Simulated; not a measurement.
# YBr6LiCs2, PBE: a self-consistent calculation at fixed positions

Program: an electronic-structure code (development build), plane waves with its own PAW datasets. The cell is a known structure type with other elements put in, at an estimated volume. It was generated, and needn't be a real material.

## Input

Lengths are in Å, energies in eV and positions fractional. Keys for the starting density, mixing and convergence are left out.

```yaml
crystal:
  lattice:
    - [0.0, 5.464232, 5.464232]
    - [5.464232, 0.0, 5.464232]
    - [5.464232, 5.464232, 0.0]
  atoms:
    - { symbol: "Y", position: [0.0, 0.0, 0.0] }
    - { symbol: Br, position: [0.74954, 0.25046, 0.25046] }
    - { symbol: Br, position: [0.25046, 0.74954, 0.25046] }
    - { symbol: Br, position: [0.25046, 0.74954, 0.74954] }
    - { symbol: Br, position: [0.74954, 0.25046, 0.74954] }
    - { symbol: Br, position: [0.25046, 0.25046, 0.74954] }
    - { symbol: Br, position: [0.74954, 0.74954, 0.25046] }
    - { symbol: Li, position: [0.5, 0.5, 0.5] }
    - { symbol: Cs, position: [0.25, 0.25, 0.25] }
    - { symbol: Cs, position: [0.75, 0.75, 0.75] }
kpoints:
  mp_grid: { grid: [3, 3, 3], shift: [0.0, 0.0, 0.0] }
magnetization:
  spin_polarized: false
scf:
  occupations: { method: fermi_dirac, width: 0.0326 }
  lower_state_search: "off"
hamiltonian:
  pseudopotentials: { kind: paw }
  xc: pbe
basis:
  ecutwfc: 420
```

## Result

- Free energy: -32112.3134 eV per cell, -3211.2313 eV per atom (its zero depends on the PAW datasets)
- Energy extrapolated to zero smearing: -32112.3134 eV per cell
- Valence electrons: 74
- k-points at the start of the run: 4
- Spin: not polarised

Electrons near each atom are the smooth valence density's integral over a sphere (radii in Å: Y 1.40, Br 1.40, Li 1.40, Cs 1.40). The spheres may overlap, only waves up to 11 Å⁻¹ are summed, and the values aren't ionic charges.

| Atom | Electrons |
|---|---|
| Y 1 | 8.87 |
| Br 2 | 6.14 |
| Br 3 | 6.14 |
| Br 4 | 6.14 |
| Br 5 | 6.14 |
| Br 6 | 6.14 |
| Br 7 | 6.14 |
| Li 8 | 2.52 |
| Cs 9 | 6.68 |
| Cs 10 | 6.68 |

Long-wave Fourier components of the smooth valence density, as the integral over the cell of the density times exp(-iG·r), in electrons:

| h k l | d, Å | Re | Im |
|---|---|---|---|
| 0 0 1 | 6.310 | 6.25 | 0.00 |
| 0 1 0 | 6.310 | 6.25 | 0.00 |
| 1 0 0 | 6.310 | 6.25 | 0.00 |
| 1 1 1 | 6.310 | 6.25 | 0.00 |
| 0 1 1 | 5.464 | 9.14 | 0.00 |
| 1 0 1 | 5.464 | 9.14 | 0.00 |
| 1 1 0 | 5.464 | 9.14 | 0.00 |
| 0 1 -1 | 3.864 | 9.18 | 0.00 |
| 1 0 -1 | 3.864 | 9.18 | 0.00 |
| 1 1 2 | 3.864 | 9.18 | 0.00 |
| 1 2 1 | 3.864 | 9.18 | 0.00 |
| 1 -1 0 | 3.864 | 9.18 | 0.00 |
| 2 1 1 | 3.864 | 9.18 | 0.00 |
| 0 1 2 | 3.295 | 3.88 | 0.00 |

This state isn't known to be the ground state.
